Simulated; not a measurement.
# SmN, r2SCAN: a self-consistent calculation at fixed positions

Program: an electronic-structure code (development build), plane waves with its own PAW datasets. The cell is a known structure type with other elements put in, at an estimated volume. It was generated, and needn't be a real material.

## Input

Lengths are in Å, energies in eV and positions fractional. Keys for the starting density, mixing and convergence are left out.

```yaml
crystal:
  lattice:
    - [0.0, 2.40989662, 2.40989662]
    - [2.40989662, 0.0, 2.40989662]
    - [2.40989662, 2.40989662, 0.0]
  atoms:
    - { symbol: Sm, position: [0.0, 0.0, 0.0], spin: 5.0 }
    - { symbol: "N", position: [0.5, 0.5, 0.5] }
kpoints:
  mp_grid: { grid: [6, 6, 6], shift: [0.0, 0.0, 0.0] }
magnetization:
  spin_polarized: true
scf:
  occupations: { method: fermi_dirac, width: 0.0995 }
hamiltonian:
  pseudopotentials: { kind: paw }
  xc: r2scan
basis:
  ecutwfc: 500
```

## Result

- Free energy: -8645.5454 eV per cell, -4322.7727 eV per atom (its zero depends on the PAW datasets)
- Energy extrapolated to zero smearing: -8645.5357 eV per cell
- Valence electrons: 21
- k-points at the start of the run: 112 (the crystal's symmetry wasn't imposed)
- Spin: collinear
- Total spin moment of the cell: about 5.0 μB

Electrons near each atom are the smooth valence density's integral over a sphere (radii in Å: Sm 1.40, N 1.02). The spheres may overlap, only waves up to 11 Å⁻¹ are summed, and the values aren't ionic charges. The spin moments are the program's own, from other spheres that don't overlap.

| Atom | Electrons | Spin moment, μB |
|---|---|---|
| Sm 1 | 13.95 | 4.95 |
| N 2 | 4.95 | -0.23 |

Long-wave Fourier components of the smooth valence density, as its integral over the cell times exp(-iG·r), in electrons:

| h k l | d, Å | Re | Im |
|---|---|---|---|
| 0 0 1 | 2.783 | 4.71 | 0.00 |
| 0 1 0 | 2.783 | 4.71 | 0.00 |
| 1 0 0 | 2.783 | 4.71 | 0.00 |
| 1 1 1 | 2.783 | 4.71 | 0.00 |
| 0 1 1 | 2.410 | 9.61 | 0.00 |
| 1 0 1 | 2.410 | 9.60 | 0.00 |
| 1 1 0 | 2.410 | 9.60 | 0.00 |
| 0 1 -1 | 1.704 | 5.05 | 0.00 |
| 1 0 -1 | 1.704 | 5.02 | 0.00 |
| 1 1 2 | 1.704 | 5.02 | 0.00 |
| 1 2 1 | 1.704 | 5.02 | 0.00 |
| 1 -1 0 | 1.704 | 5.02 | 0.00 |
| 2 1 1 | 1.704 | 5.05 | 0.00 |
| 0 1 2 | 1.453 | 1.43 | 0.00 |

This state isn't known to be the ground state. An open f shell has many self-consistent states, and a run often ends in a higher one.
